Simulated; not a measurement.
# O2FeH4S2, PBE: a self-consistent calculation at fixed positions

Program: an electronic-structure code (development build), plane waves with its own PAW datasets. The cell is a known structure type with other elements put in, then strained and with its atoms displaced. It was generated, and needn't be a real material.

## Input

Lengths are in Å, energies in eV and positions fractional. Keys for the starting density, mixing and convergence are left out.

```yaml
crystal:
  lattice:
    - [3.596828, 4.161992, -0.051903]
    - [3.623144, -4.184706, 0.050305]
    - [0.512119, 0.041747, -3.537228]
  atoms:
    - { symbol: O, position: [0.243829, 0.732056, 0.014725] }
    - { symbol: O, position: [0.768062, 0.242747, 0.004413] }
    - { symbol: Fe, position: [0.997494, 0.993519, 0.996597] }
    - { symbol: H, position: [0.395861, 0.774933, 0.857517] }
    - { symbol: H, position: [0.236759, 0.628922, 0.133714] }
    - { symbol: H, position: [0.601633, 0.242591, 0.146748] }
    - { symbol: H, position: [0.76541, 0.366809, 0.86354] }
    - { symbol: S, position: [0.22894, 0.244289, 0.453407] }
    - { symbol: S, position: [0.749741, 0.781754, 0.573553] }
kpoints:
  mp_grid: { grid: [4, 4, 5], shift: [0.5, 0.5, 0.0] }
magnetization:
  spin_polarized: false
scf:
  occupations: { method: fermi_dirac }
  lower_state_search: "off"
hamiltonian:
  pseudopotentials: { kind: paw }
  xc: pbe
basis:
  ecutwfc: 420
```

## Result

- Free energy: -7476.8117 eV per cell, -830.7569 eV per atom (its zero depends on the PAW datasets)
- Energy extrapolated to zero smearing: -7476.7030 eV per cell
- Valence electrons: 44
- k-points at the start of the run: 40
- Spin: not polarised

Electrons near each atom are the smooth valence density's integral over a sphere (radii in Å: O 0.95, Fe 1.40, H 0.66, S 1.32). The spheres may overlap, only waves up to 11 Å⁻¹ are summed, and the values aren't ionic charges.

| Atom | Electrons |
|---|---|
| O 1 | 6.30 |
| O 2 | 6.13 |
| Fe 3 | 15.54 |
| H 4 | 1.12 |
| H 5 | 2.17 |
| H 6 | 0.98 |
| H 7 | 1.52 |
| S 8 | 5.12 |
| S 9 | 5.15 |

Long-wave Fourier components of the smooth valence density, as its integral over the cell times exp(-iG·r), in electrons:

| h k l | d, Å | Re | Im |
|---|---|---|---|
| 0 1 0 | 5.454 | 14.0 | 0.45 |
| 1 0 0 | 5.401 | 14.5 | 0.19 |
| 1 -1 0 | 4.172 | 8.49 | 2.00 |
| 1 1 0 | 3.572 | 16.9 | 1.20 |
| 0 0 1 | 3.536 | 17.4 | 0.19 |
| 1 0 1 | 3.143 | 8.82 | 0.41 |
| 0 1 1 | 3.103 | 8.22 | 1.25 |
| 0 1 -1 | 2.848 | 11.4 | 0.15 |
| 1 0 -1 | 2.803 | 13.1 | 0.10 |
| 1 -1 1 | 2.731 | -2.77 | 1.20 |
| 0 2 0 | 2.727 | -2.80 | 0.28 |
| 1 1 1 | 2.716 | 24.3 | 0.28 |
| 2 0 0 | 2.701 | -2.53 | 0.43 |
| 1 -1 -1 | 2.666 | -2.17 | -0.86 |

This state isn't known to be the ground state.
